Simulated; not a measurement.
# O4H4Cu4, r2SCAN: a self-consistent calculation at fixed positions

Program: an electronic-structure code (development build), plane waves with its own PAW datasets. The cell is a known structure type with other elements put in, at an estimated volume. It was generated, and needn't be a real material.

## Input

Lengths are in Å, energies in eV and positions fractional. Keys for the starting density, mixing and convergence are left out.

```yaml
crystal:
  lattice:
    - [3.03816878, 3.12899582, 0.0]
    - [1.15849143, 3.12899582, 5.19254319]
    - [4.19666021, 0.0, 5.19254319]
  atoms:
    - { symbol: O, position: [0.089, 0.161, 0.075] }
    - { symbol: O, position: [0.589, 0.661, 0.575] }
    - { symbol: O, position: [0.411, 0.339, 0.425] }
    - { symbol: O, position: [0.911, 0.839, 0.925] }
    - { symbol: H, position: [0.467, 0.783, 0.606] }
    - { symbol: H, position: [0.967, 0.283, 0.106] }
    - { symbol: H, position: [0.033, 0.717, 0.894] }
    - { symbol: H, position: [0.533, 0.217, 0.394] }
    - { symbol: Cu, position: [0.3745, 0.8755, 0.9455] }
    - { symbol: Cu, position: [0.8745, 0.3755, 0.4455] }
    - { symbol: Cu, position: [0.1255, 0.6245, 0.5545] }
    - { symbol: Cu, position: [0.6255, 0.1245, 0.0545] }
kpoints:
  mp_grid: { grid: [5, 5, 4], shift: [0.5, 0.0, 0.5] }
magnetization:
  spin_polarized: true
scf:
  occupations: { method: fermi_dirac }
hamiltonian:
  pseudopotentials: { kind: paw }
  xc: r2scan
basis:
  ecutwfc: 500
```

## Result

- Free energy: -28853.0619 eV per cell, -2404.4218 eV per atom (its zero depends on the PAW datasets)
- Energy extrapolated to zero smearing: -28853.0268 eV per cell
- Valence electrons: 104
- k-points at the start of the run: 50
- Spin: collinear, with every site's spin moment under 0.01 μB

Electrons near each atom are the smooth valence density's integral over a sphere (radii in Å: O 0.95, H 0.66, Cu 1.40). The spheres may overlap, only waves up to 11 Å⁻¹ are summed, and the values aren't ionic charges.

| Atom | Electrons |
|---|---|
| O 1 | 6.05 |
| O 2 | 6.05 |
| O 3 | 6.05 |
| O 4 | 6.05 |
| H 5 | 1.63 |
| H 6 | 1.63 |
| H 7 | 1.63 |
| H 8 | 1.63 |
| Cu 9 | 18.44 |
| Cu 10 | 18.44 |
| Cu 11 | 18.44 |
| Cu 12 | 18.44 |

Long-wave Fourier components of the smooth valence density, as its integral over the cell times exp(-iG·r), in electrons:

| h k l | d, Å | Re | Im |
|---|---|---|---|
| 0 1 1 | 5.192 | 29.2 | 0.00 |
| 1 0 1 | 2.965 | -13.8 | 0.00 |
| 1 1 2 | 2.857 | 20.2 | 0.00 |
| 1 0 -1 | 2.680 | -32.2 | 0.00 |
| 1 2 1 | 2.680 | 32.2 | 0.00 |
| 0 2 2 | 2.596 | -50.3 | 0.00 |
| 1 -1 0 | 2.363 | -38.9 | 0.00 |
| 1 2 3 | 2.206 | 39.9 | 0.00 |
| 0 1 -1 | 2.152 | 56.3 | 0.00 |
| 2 1 1 | 2.152 | -56.3 | 0.00 |
| 0 0 2 | 2.110 | 45.3 | 0.00 |
| 2 2 2 | 2.110 | -45.3 | 0.00 |
| 1 3 2 | 1.998 | 35.3 | 0.00 |
| 1 -1 -2 | 1.998 | -35.3 | 0.00 |

This state isn't known to be the ground state.
